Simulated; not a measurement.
# Rb2TeBr6, PBE: a self-consistent calculation at fixed positions

Program: an electronic-structure code (development build), plane waves with its own PAW datasets. The cell is a known structure type with other elements put in, then strained and with its atoms displaced. It was generated, and needn't be a real material.

## Input

Lengths are in Å, energies in eV and positions fractional. Keys for the starting density, mixing and convergence are left out.

```yaml
crystal:
  lattice:
    - [-0.021456, 5.362395, 5.323579]
    - [5.394127, -0.083299, 5.385422]
    - [5.332746, 5.362857, -0.021918]
  atoms:
    - { symbol: Rb, position: [0.26037, 0.243699, 0.254488] }
    - { symbol: Rb, position: [0.761251, 0.744412, 0.733182] }
    - { symbol: Te, position: [0.999086, 0.010826, 0.987047] }
    - { symbol: Br, position: [0.748904, 0.224035, 0.234494] }
    - { symbol: Br, position: [0.244123, 0.748262, 0.252357] }
    - { symbol: Br, position: [0.235525, 0.752323, 0.775539] }
    - { symbol: Br, position: [0.746654, 0.255408, 0.757617] }
    - { symbol: Br, position: [0.220397, 0.228511, 0.763841] }
    - { symbol: Br, position: [0.753442, 0.754181, 0.23881] }
kpoints:
  mp_grid: { grid: [3, 3, 3], shift: [0.0, 0.0, 0.0] }
magnetization:
  spin_polarized: false
scf:
  occupations: { method: fermi_dirac }
  lower_state_search: "off"
hamiltonian:
  pseudopotentials: { kind: paw }
  xc: pbe
basis:
  ecutwfc: 420
```

## Result

- Free energy: -30221.8783 eV per cell, -3357.9865 eV per atom (its zero depends on the PAW datasets)
- Energy extrapolated to zero smearing: -30221.8783 eV per cell
- Valence electrons: 76
- k-points at the start of the run: 14
- Spin: not polarised

Electrons near each atom are the smooth valence density's integral over a sphere (radii in Å: Rb 1.40, Te 1.40, Br 1.40). The spheres may overlap, only waves up to 11 Å⁻¹ are summed, and the values aren't ionic charges.

| Atom | Electrons |
|---|---|
| Rb 1 | 7.43 |
| Rb 2 | 7.43 |
| Te 3 | 14.17 |
| Br 4 | 6.17 |
| Br 5 | 6.06 |
| Br 6 | 6.14 |
| Br 7 | 6.09 |
| Br 8 | 6.23 |
| Br 9 | 6.10 |

Long-wave Fourier components of the smooth valence density, as its integral over the cell times exp(-iG·r), in electrons:

| h k l | d, Å | Re | Im |
|---|---|---|---|
| 0 1 0 | 6.293 | 15.3 | -0.58 |
| 0 0 1 | 6.198 | 15.1 | 0.83 |
| 1 0 0 | 6.197 | 15.4 | 0.28 |
| 1 1 1 | 6.165 | 18.2 | 0.70 |
| 1 0 1 | 5.403 | 10.2 | 2.54 |
| 0 1 1 | 5.374 | 10.6 | -1.26 |
| 1 1 0 | 5.365 | 10.5 | -0.32 |
| 1 -1 0 | 3.840 | 13.4 | -0.23 |
| 0 1 -1 | 3.837 | 13.4 | -1.47 |
| 1 2 1 | 3.811 | 14.0 | -3.00 |
| 1 0 -1 | 3.783 | 13.5 | -2.83 |
| 1 1 2 | 3.781 | 13.6 | 2.45 |
| 2 1 1 | 3.778 | 13.5 | -1.03 |
| 1 -1 1 | 3.284 | 9.56 | 1.55 |

This state isn't known to be the ground state.
